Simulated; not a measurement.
# NaN2, B3LYP5: a self-consistent calculation at fixed positions

Program: an electronic-structure code (development build), plane waves with its own PAW datasets. The system is an isolated atom, molecule or cluster in a periodic box.

## Input

Lengths are in Å, energies in eV and positions fractional. Keys for the starting density, mixing and convergence are left out.

```yaml
crystal:
  lattice:
    - [10.182151, 0.0, 0.0]
    - [0.0, 14.068844, 0.0]
    - [0.0, 0.0, 10.738987]
  atoms:
    - { symbol: Na, position: [0.505754118, 0.504517128, 0.492788536] }
    - { symbol: "N", position: [0.479413844, 0.346969812, 0.545444602] }
    - { symbol: "N", position: [0.520586156, 0.653030188, 0.454555398] }
kpoints:
  mp_grid: { grid: [1, 1, 1], shift: [0, 0, 0] }
magnetization:
  spin_polarized: true
scf:
  occupations: { method: fermi_dirac }
hamiltonian:
  pseudopotentials: { kind: paw }
  xc: b3lyp5
basis:
  ecutwfc: 420
```

## Result

- Free energy: -2249.5878 eV per cell, -749.8626 eV per atom (its zero depends on the PAW datasets)
- Valence electrons: 19
- k-points at the start of the run: 1
- Spin: collinear
- Total spin moment of the cell: about 5.0 μB

Electrons near each atom are the smooth valence density's integral over a sphere (radii in Å: Na 1.40, N 1.02). The spheres may overlap, only waves up to 11 Å⁻¹ are summed, and the values aren't ionic charges. The spin moments are the program's own, from other spheres that don't overlap.

| Atom | Electrons | Spin moment, μB |
|---|---|---|
| Na 1 | 8.40 | 0.00 |
| N 2 | 4.18 | 2.05 |
| N 3 | 4.21 | 1.89 |

Long-wave Fourier components of the smooth valence density, as its integral over the cell times exp(-iG·r), in electrons:

| h k l | d, Å | Re | Im |
|---|---|---|---|
| 0 1 0 | 14.069 | -14.2 | 0.26 |
| 0 0 1 | 10.739 | -18.0 | -0.38 |
| 1 0 0 | 10.182 | -18.3 | 0.30 |
| 0 1 1 | 8.536 | 15.9 | 0.12 |
| 0 1 -1 | 8.536 | 11.2 | -0.62 |
| 1 1 0 | 8.248 | 12.6 | -0.55 |
| 1 -1 0 | 8.248 | 14.8 | -0.04 |
| 1 0 1 | 7.389 | 17.7 | 0.08 |
| 1 0 -1 | 7.389 | 16.9 | -0.66 |
| 0 2 0 | 7.034 | 4.66 | -0.47 |
| 1 1 1 | 6.542 | -14.5 | 0.17 |
| 1 1 -1 | 6.542 | -9.73 | 0.90 |
| 1 -1 1 | 6.542 | -12.1 | -0.32 |
| 1 -1 -1 | 6.542 | -16.1 | 0.40 |

This state isn't known to be the ground state.
